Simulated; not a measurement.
# Ca7F16, r2SCAN: a self-consistent calculation at fixed positions

Program: an electronic-structure code (development build), plane waves with its own PAW datasets. The cell is a crystal's, with a point defect. It was generated, and needn't be a real material.

## Input

Lengths are in Å, energies in eV and positions fractional. Keys for the starting density, mixing and convergence are left out.

```yaml
crystal:
  lattice:
    - [0.0, 5.43716956, 5.43716956]
    - [5.43716956, 0.0, 5.43716956]
    - [5.43716956, 5.43716956, 0.0]
  atoms:
    - { symbol: Ca, position: [0.0, 0.0, 0.5] }
    - { symbol: Ca, position: [0.0, 0.5, 0.0] }
    - { symbol: Ca, position: [0.0, 0.5, 0.5] }
    - { symbol: Ca, position: [0.5, 0.0, 0.0] }
    - { symbol: Ca, position: [0.5, 0.0, 0.5] }
    - { symbol: Ca, position: [0.5, 0.5, 0.0] }
    - { symbol: Ca, position: [0.5, 0.5, 0.5] }
    - { symbol: F, position: [0.125493445, 0.125493445, 0.125493445], spin: 0.125 }
    - { symbol: F, position: [0.125493445, 0.125493445, 0.623519664], spin: 0.125 }
    - { symbol: F, position: [0.125493445, 0.623519664, 0.125493445], spin: 0.125 }
    - { symbol: F, position: [0.125, 0.625, 0.625] }
    - { symbol: F, position: [0.623519664, 0.125493445, 0.125493445], spin: 0.125 }
    - { symbol: F, position: [0.625, 0.125, 0.625] }
    - { symbol: F, position: [0.625, 0.625, 0.125] }
    - { symbol: F, position: [0.625, 0.625, 0.625] }
    - { symbol: F, position: [0.375, 0.375, 0.375] }
    - { symbol: F, position: [0.375, 0.375, 0.875] }
    - { symbol: F, position: [0.375, 0.875, 0.375] }
    - { symbol: F, position: [0.376480336, 0.874506555, 0.874506555], spin: 0.125 }
    - { symbol: F, position: [0.875, 0.375, 0.375] }
    - { symbol: F, position: [0.874506555, 0.376480336, 0.874506555], spin: 0.125 }
    - { symbol: F, position: [0.874506555, 0.874506555, 0.376480336], spin: 0.125 }
    - { symbol: F, position: [0.874506555, 0.874506555, 0.874506555], spin: 0.125 }
kpoints:
  mp_grid: { grid: [3, 3, 3], shift: [0.0, 0.0, 0.0] }
magnetization:
  spin_polarized: true
scf:
  occupations: { method: fermi_dirac, width: 0.0897 }
hamiltonian:
  pseudopotentials: { kind: paw }
  xc: r2scan
basis:
  ecutwfc: 500
total_charge: -1
```

## Result

- Free energy: -25745.8622 eV per cell, -1119.3853 eV per atom (its zero depends on the PAW datasets)
- Energy extrapolated to zero smearing: -25745.7514 eV per cell
- Valence electrons: 183
- k-points at the start of the run: 4
- Spin: collinear
- Total spin moment of the cell: about 0.9 μB

Electrons near each atom are the smooth valence density's integral over a sphere (radii in Å: Ca 1.40, F 0.96). The spheres may overlap, only waves up to 11 Å⁻¹ are summed, and the values aren't ionic charges. The spin moments are the program's own, from other spheres that don't overlap.

| Atom | Electrons | Spin moment, μB |
|---|---|---|
| Ca 1 | 8.52 | 0.00 |
| Ca 2 | 8.52 | 0.00 |
| Ca 3 | 8.52 | 0.00 |
| Ca 4 | 8.52 | 0.00 |
| Ca 5 | 8.52 | 0.00 |
| Ca 6 | 8.52 | 0.00 |
| Ca 7 | 8.52 | 0.00 |
| F 8 | 6.71 | 0.11 |
| F 9 | 6.71 | 0.11 |
| F 10 | 6.71 | 0.11 |
| F 11 | 6.78 | 0.01 |
| F 12 | 6.71 | 0.11 |
| F 13 | 6.78 | 0.01 |
| F 14 | 6.78 | 0.01 |
| F 15 | 6.78 | 0.01 |
| F 16 | 6.78 | 0.01 |
| F 17 | 6.78 | 0.01 |
| F 18 | 6.78 | 0.01 |
| F 19 | 6.71 | 0.11 |
| F 20 | 6.78 | 0.01 |
| F 21 | 6.71 | 0.11 |
| F 22 | 6.71 | 0.11 |
| F 23 | 6.71 | 0.11 |

Long-wave Fourier components of the smooth valence density, as its integral over the cell times exp(-iG·r), in electrons:

| h k l | d, Å | Re | Im |
|---|---|---|---|
| 0 1 0 | 6.278 | -8.30 | 0.00 |
| 1 0 0 | 6.278 | -8.30 | 0.00 |
| 1 1 1 | 6.278 | -8.30 | 0.00 |
| 0 0 1 | 6.278 | -8.30 | 0.00 |
| 0 1 1 | 5.437 | -8.12 | 0.00 |
| 1 0 1 | 5.437 | -8.12 | 0.00 |
| 1 1 0 | 5.437 | -8.12 | 0.00 |
| 1 -1 0 | 3.845 | -6.63 | 0.00 |
| 1 2 1 | 3.845 | -6.63 | 0.00 |
| 2 1 1 | 3.845 | -6.63 | 0.00 |
| 0 1 -1 | 3.845 | -6.63 | 0.00 |
| 1 0 -1 | 3.845 | -6.63 | 0.00 |
| 1 1 2 | 3.845 | -6.63 | 0.00 |
| 0 2 1 | 3.279 | -6.02 | 0.00 |

This state isn't known to be the ground state.
